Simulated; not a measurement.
# B2MgP, a composed functional: a self-consistent calculation at fixed positions

Program: an electronic-structure code (development build), plane waves with its own PAW datasets. The cell is a known structure type with other elements put in, then strained and with its atoms displaced. It was generated, and needn't be a real material.

## Input

Lengths are in Å, energies in eV and positions fractional. Keys for the starting density, mixing and convergence are left out.

```yaml
crystal:
  lattice:
    - [3.188202, -0.032389, -0.009447]
    - [-1.622151, 2.770071, 0.107667]
    - [-1.619663, 1.138152, 5.368135]
  atoms:
    - { symbol: B, position: [0.202148, 0.748827, 0.658011] }
    - { symbol: B, position: [0.82409, 0.229954, 0.331705] }
    - { symbol: Mg, position: [0.016452, 0.95243, 0.972767] }
    - { symbol: P, position: [0.558519, 0.53123, 0.551055] }
kpoints:
  mp_grid: { grid: [7, 7, 4], shift: [0.5, 0.5, 0.0] }
magnetization:
  spin_polarized: false
scf:
  occupations: { method: fermi_dirac }
  lower_state_search: "off"
hamiltonian:
  pseudopotentials: { kind: paw }
  xc:
    exchange: { pbe: { weight: 1.0, kappa: 0.965, mu: 0.2245 } }
    correlation: pbe
basis:
  ecutwfc: 420
```

## Result

- Free energy: -2992.9120 eV per cell, -748.2280 eV per atom (its zero depends on the PAW datasets)
- Energy extrapolated to zero smearing: -2992.8844 eV per cell
- Valence electrons: 21
- k-points at the start of the run: 99
- Spin: not polarised

Electrons near each atom are the smooth valence density's integral over a sphere (radii in Å: B 1.15, Mg 1.40, P 1.39). The spheres may overlap, only waves up to 11 Å⁻¹ are summed, and the values aren't ionic charges.

| Atom | Electrons |
|---|---|
| B 1 | 3.33 |
| B 2 | 2.67 |
| Mg 3 | 9.07 |
| P 4 | 5.59 |

Long-wave Fourier components of the smooth valence density, as its integral over the cell times exp(-iG·r), in electrons:

| h k l | d, Å | Re | Im |
|---|---|---|---|
| 0 0 1 | 5.318 | 2.72 | 2.55 |
| 1 -1 -1 | 2.760 | 4.51 | -3.91 |
| 1 0 0 | 2.709 | 6.29 | -0.32 |
| 0 1 0 | 2.674 | 5.15 | 2.43 |
| 0 1 1 | 2.660 | 5.08 | 2.11 |
| 0 0 2 | 2.659 | 6.24 | 1.29 |
| 1 -1 0 | 2.592 | 5.31 | -2.54 |
| 1 0 -1 | 2.560 | 5.42 | -1.63 |
| 1 -1 -2 | 2.328 | 6.65 | -4.16 |
| 1 0 1 | 2.291 | 7.77 | -0.06 |
| 0 1 -1 | 2.187 | 7.71 | 0.78 |
| 0 1 2 | 2.164 | 5.55 | 4.21 |
| 1 -1 1 | 2.054 | 6.22 | -1.32 |
| 1 0 -2 | 2.042 | 5.53 | -2.58 |

This state isn't known to be the ground state.
